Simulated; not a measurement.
# Rb2F6Ge, r2SCAN: a self-consistent calculation at fixed positions

Program: an electronic-structure code (development build), plane waves with its own PAW datasets. The cell is strained, with displaced atoms. It was generated, and needn't be a real material.

## Input

Lengths are in Å, energies in eV and positions fractional. Keys for the starting density, mixing and convergence are left out.

```yaml
crystal:
  lattice:
    - [5.734712, -0.006036, -0.006423]
    - [-2.872584, 5.007041, 0.016357]
    - [-0.005286, 0.012492, 4.733828]
  atoms:
    - { symbol: Rb, position: [0.331691, 0.668921, 0.694015] }
    - { symbol: Rb, position: [0.654013, 0.341156, 0.296618] }
    - { symbol: F, position: [0.143933, 0.852378, 0.216489] }
    - { symbol: F, position: [0.132002, 0.288336, 0.196718] }
    - { symbol: F, position: [0.707576, 0.849395, 0.216567] }
    - { symbol: F, position: [0.865406, 0.157104, 0.782999] }
    - { symbol: F, position: [0.296486, 0.152388, 0.78554] }
    - { symbol: F, position: [0.849337, 0.703573, 0.782469] }
    - { symbol: Ge, position: [0.99824, 0.007508, 0.998717] }
kpoints:
  mp_grid: { grid: [4, 4, 4], shift: [0.5, 0.0, 0.0] }
magnetization:
  spin_polarized: false
scf:
  occupations: { method: gaussian, width: 0.0325 }
  lower_state_search: "off"
hamiltonian:
  pseudopotentials: { kind: paw }
  xc: r2scan
basis:
  ecutwfc: 500
```

## Result

- Free energy: -15726.7747 eV per cell, -1747.4194 eV per atom (its zero depends on the PAW datasets)
- Energy extrapolated to zero smearing: -15726.7747 eV per cell
- Valence electrons: 74
- k-points at the start of the run: 32
- Spin: not polarised

Electrons near each atom are the smooth valence density's integral over a sphere (radii in Å: Rb 1.40, F 0.96, Ge 1.40). The spheres may overlap, only waves up to 11 Å⁻¹ are summed, and the values aren't ionic charges.

| Atom | Electrons |
|---|---|
| Rb 1 | 7.47 |
| Rb 2 | 7.47 |
| F 3 | 6.78 |
| F 4 | 6.85 |
| F 5 | 6.80 |
| F 6 | 6.82 |
| F 7 | 6.79 |
| F 8 | 6.77 |
| Ge 9 | 15.84 |

Long-wave Fourier components of the smooth valence density, as its integral over the cell times exp(-iG·r), in electrons:

| h k l | d, Å | Re | Im |
|---|---|---|---|
| 0 1 0 | 5.004 | 16.5 | -0.65 |
| 1 -1 0 | 4.980 | 18.0 | 0.37 |
| 1 0 0 | 4.971 | 17.6 | 0.11 |
| 0 0 1 | 4.734 | 16.2 | 0.20 |
| 0 1 1 | 3.448 | 13.5 | -1.90 |
| 1 -1 -1 | 3.439 | 15.3 | 1.17 |
| 0 1 -1 | 3.430 | 13.7 | -1.28 |
| 1 0 1 | 3.429 | 15.8 | 0.05 |
| 1 0 -1 | 3.427 | 13.2 | -0.39 |
| 1 -1 1 | 3.423 | 12.9 | 0.87 |
| 1 -2 0 | 2.886 | 7.52 | 1.43 |
| 1 1 0 | 2.881 | 7.81 | -1.51 |
| 2 -1 0 | 2.867 | 7.92 | 3.06 |
| 0 2 0 | 2.502 | -9.52 | -0.83 |

This state isn't known to be the ground state.
